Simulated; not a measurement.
# Nd3GaSn, r2SCAN: a self-consistent calculation at fixed positions

Program: an electronic-structure code (development build), plane waves with its own PAW datasets. The cell is a known structure type with other elements put in, at an estimated volume. It was generated, and needn't be a real material.

## Input

Lengths are in Å, energies in eV and positions fractional. Keys for the starting density, mixing and convergence are left out.

```yaml
crystal:
  lattice:
    - [5.27783292, 0.0, 0.0]
    - [0.0, 5.27783292, 0.0]
    - [0.0, 0.0, 5.27783292]
  atoms:
    - { symbol: Nd, position: [0.0, 0.5, 0.5], spin: 3.0 }
    - { symbol: Nd, position: [0.5, 0.0, 0.5], spin: -3.0 }
    - { symbol: Nd, position: [0.5, 0.5, 0.0], spin: 3.0 }
    - { symbol: Ga, position: [0.5, 0.5, 0.5], spin: 0.0 }
    - { symbol: Sn, position: [0.0, 0.0, 0.0], spin: 0.0 }
kpoints:
  mp_grid: { grid: [4, 4, 4], shift: [0.5, 0.5, 0.5] }
magnetization:
  spin_polarized: true
scf:
  occupations: { method: cold, width: 0.0195 }
hamiltonian:
  pseudopotentials: { kind: paw }
  xc: r2scan
basis:
  ecutwfc: 500
```

## Result

- Free energy: -31865.6192 eV per cell, -6373.1238 eV per atom (its zero depends on the PAW datasets)
- Energy extrapolated to zero smearing: -31865.6193 eV per cell
- Valence electrons: 69
- k-points at the start of the run: 32 (the crystal's symmetry wasn't imposed)
- Spin: collinear
- Total spin moment of the cell: about 3.1 μB

Electrons near each atom are the smooth valence density's integral over a sphere (radii in Å: Nd 1.40, Ga 1.40, Sn 1.40). The spheres may overlap, only waves up to 11 Å⁻¹ are summed, and the values aren't ionic charges. The spin moments are the program's own, from other spheres that don't overlap.

| Atom | Electrons | Spin moment, μB |
|---|---|---|
| Nd 1 | 11.63 | 3.10 |
| Nd 2 | 11.64 | -3.15 |
| Nd 3 | 11.63 | 3.10 |
| Ga 4 | 12.86 | -0.01 |
| Sn 5 | 12.13 | -0.04 |

Long-wave Fourier components of the smooth valence density, as its integral over the cell times exp(-iG·r), in electrons:

| h k l | d, Å | Re | Im |
|---|---|---|---|
| 0 0 1 | 5.278 | -10.5 | 0.00 |
| 0 1 0 | 5.278 | -10.5 | 0.00 |
| 1 0 0 | 5.278 | -10.5 | 0.00 |
| 0 1 1 | 3.732 | 11.8 | 0.00 |
| 0 1 -1 | 3.732 | 11.8 | 0.00 |
| 1 0 1 | 3.732 | 11.8 | 0.00 |
| 1 0 -1 | 3.732 | 11.8 | 0.00 |
| 1 1 0 | 3.732 | 11.8 | 0.00 |
| 1 -1 0 | 3.732 | 11.8 | 0.00 |
| 1 1 1 | 3.047 | 19.0 | 0.00 |
| 1 1 -1 | 3.047 | 19.0 | 0.00 |
| 1 -1 1 | 3.047 | 19.0 | 0.00 |
| 1 -1 -1 | 3.047 | 19.0 | 0.00 |
| 0 0 2 | 2.639 | 31.9 | 0.00 |

A later search on this cell and these settings reached a state 1.3 meV per atom lower, so the state above isn't the ground state. An open f shell has many self-consistent states, and a run often ends in a higher one.
